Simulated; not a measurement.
# K2Cd8P6, LDA: a self-consistent calculation at fixed positions

Program: an electronic-structure code (development build), plane waves with its own PAW datasets. The cell is a slab in vacuum. It was generated, and needn't be a real material.

## Input

Lengths are in Å, energies in eV and positions fractional. Keys for the starting density, mixing and convergence are left out.

```yaml
crystal:
  lattice:
    - [11.998824, 0.0, 0.0]
    - [0.778728, -4.261657, 0.0]
    - [0.0, 0.0, 19.687843]
  atoms:
    - { symbol: K, position: [0.476481, 0.112816, 0.176407] }
    - { symbol: K, position: [0.435705, 0.606167, 0.369768] }
    - { symbol: Cd, position: [0.247132, 0.690607, 0.090847] }
    - { symbol: Cd, position: [0.229621, 0.146011, 0.286593] }
    - { symbol: Cd, position: [0.715253, 0.949017, 0.068199] }
    - { symbol: Cd, position: [0.698143, 0.45811, 0.248718] }
    - { symbol: Cd, position: [0.892169, 0.397101, 0.132299] }
    - { symbol: Cd, position: [0.846523, 0.847184, 0.323037] }
    - { symbol: Cd, position: [0.107938, 0.250849, 0.012887] }
    - { symbol: Cd, position: [0.050661, 0.751793, 0.201864] }
    - { symbol: P, position: [0.665213, 0.447819, 0.113411] }
    - { symbol: P, position: [0.626577, 0.012328, 0.307131] }
    - { symbol: P, position: [0.316812, 0.13748, 0.031118] }
    - { symbol: P, position: [0.273815, 0.700089, 0.214441] }
    - { symbol: P, position: [0.98219, 0.855815, 0.062562] }
    - { symbol: P, position: [0.950079, 0.308766, 0.271592] }
kpoints:
  mp_grid: { grid: [2, 4, 1], shift: [0.5, 0.0, 0.0] }
magnetization:
  spin_polarized: false
scf:
  occupations: { method: fermi_dirac }
  lower_state_search: "off"
hamiltonian:
  pseudopotentials: { kind: paw }
  xc: lda
basis:
  ecutwfc: 420
```

## Result

- Free energy: -72287.9930 eV per cell, -4517.9996 eV per atom (its zero depends on the PAW datasets)
- Energy extrapolated to zero smearing: -72287.9210 eV per cell
- Valence electrons: 208
- k-points at the start of the run: 4
- Spin: not polarised

Electrons near each atom are the smooth valence density's integral over a sphere (radii in Å: K 1.40, Cd 1.40, P 1.39). The spheres may overlap, only waves up to 11 Å⁻¹ are summed, and the values aren't ionic charges.

| Atom | Electrons |
|---|---|
| K 1 | 7.86 |
| K 2 | 7.80 |
| Cd 3 | 18.85 |
| Cd 4 | 18.73 |
| Cd 5 | 18.83 |
| Cd 6 | 18.79 |
| Cd 7 | 18.71 |
| Cd 8 | 18.70 |
| Cd 9 | 18.72 |
| Cd 10 | 18.69 |
| P 11 | 4.53 |
| P 12 | 4.34 |
| P 13 | 4.26 |
| P 14 | 4.47 |
| P 15 | 4.25 |
| P 16 | 4.28 |

Long-wave Fourier components of the smooth valence density, as its integral over the cell times exp(-iG·r), in electrons:

| h k l | d, Å | Re | Im |
|---|---|---|---|
| 0 0 1 | 19.688 | 70.2 | -145 |
| 1 0 0 | 11.803 | 36.7 | 4.44 |
| 1 0 1 | 10.123 | 35.8 | -30.4 |
| 1 0 -1 | 10.123 | 11.9 | 12.8 |
| 0 0 2 | 9.844 | -35.6 | -47.1 |
| 1 0 2 | 7.560 | -1.40 | -31.9 |
| 1 0 -2 | 7.560 | -1.32 | 0.72 |
| 0 0 3 | 6.563 | 24.4 | -7.79 |
| 2 0 0 | 5.902 | -38.7 | -10.1 |
| 1 0 3 | 5.736 | 2.73 | -2.18 |
| 1 0 -3 | 5.736 | 1.15 | -9.21 |
| 2 0 1 | 5.653 | -12.7 | 4.23 |
| 2 0 -1 | 5.653 | -15.9 | -48.9 |
| 2 0 2 | 5.062 | -8.63 | -4.18 |

This state isn't known to be the ground state.
